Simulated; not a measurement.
# N2Hg3Mn, r2SCAN with spin-orbit coupling: a self-consistent calculation at fixed positions

Program: an electronic-structure code (development build), plane waves with its own PAW datasets. The cell is a crystal's, with a point defect. It was generated, and needn't be a real material.

## Input

Lengths are in Å, energies in eV and positions fractional. Keys for the starting density, mixing and convergence are left out.

```yaml
crystal:
  lattice:
    - [5.0e-05, 4.517871, 4.517668]
    - [4.517219, -0.000917, 4.518636]
    - [4.51639, 4.518009, -8.8e-05]
  atoms:
    - { symbol: "N", position: [0.971358, 0.000769, 0.991745] }
    - { symbol: "N", position: [0.225557, 0.229621, 0.262262] }
    - { symbol: Hg, position: [0.111314, 0.130999, 0.155578] }
    - { symbol: Hg, position: [0.628937, 0.143194, 0.109285] }
    - { symbol: Mn, position: [0.164072, 0.084336, 0.604614] }
    - { symbol: Hg, position: [0.147765, 0.628603, 0.092919] }
kpoints:
  mp_grid: { grid: [4, 4, 4], shift: [0.0, 0.0, 0.0] }
magnetization:
  noncollinear: true
  spin_orbit: true
scf:
  occupations: { method: fermi_dirac }
hamiltonian:
  pseudopotentials: { kind: paw_fr }
  xc: r2scan
basis:
  ecutwfc: 500
```

## Result

- Free energy: -46070.1104 eV per cell, -7678.3517 eV per atom (its zero depends on the PAW datasets)
- Energy extrapolated to zero smearing: -46070.0379 eV per cell
- Valence electrons: 85
- k-points at the start of the run: 36
- Spin: spinor wavefunctions, with every site's spin moment under 0.01 μB

Electrons near each atom are the smooth valence density's integral over a sphere (radii in Å: N 1.02, Hg 1.40, Mn 1.40). The spheres may overlap, only waves up to 11 Å⁻¹ are summed, and the values aren't ionic charges.

| Atom | Electrons |
|---|---|
| N 1 | 5.17 |
| N 2 | 5.53 |
| Hg 3 | 19.33 |
| Hg 4 | 19.09 |
| Mn 5 | 14.66 |
| Hg 6 | 18.84 |

Long-wave Fourier components of the smooth valence density, as its integral over the cell times exp(-iG·r), in electrons:

| h k l | d, Å | Re | Im |
|---|---|---|---|
| 0 1 0 | 5.218 | 26.5 | -24.3 |
| 0 0 1 | 5.216 | 30.0 | -29.9 |
| 1 1 1 | 5.216 | 21.7 | 29.4 |
| 1 0 0 | 5.216 | 23.0 | -26.9 |
| 1 0 1 | 4.518 | -0.57 | -2.73 |
| 1 1 0 | 4.518 | 5.90 | 2.64 |
| 0 1 1 | 4.517 | -11.4 | -4.14 |
| 0 1 -1 | 3.195 | 9.27 | 1.32 |
| 1 -1 0 | 3.195 | 3.48 | -2.35 |
| 1 2 1 | 3.195 | 3.68 | 6.22 |
| 2 1 1 | 3.195 | 4.19 | 1.73 |
| 1 1 2 | 3.194 | 10.0 | 6.70 |
| 1 0 -1 | 3.194 | 8.87 | 6.00 |
| 1 -1 1 | 2.725 | -11.8 | 11.8 |

A later search on this cell and these settings reached a state 466 meV per atom lower, so the state above isn't the ground state.
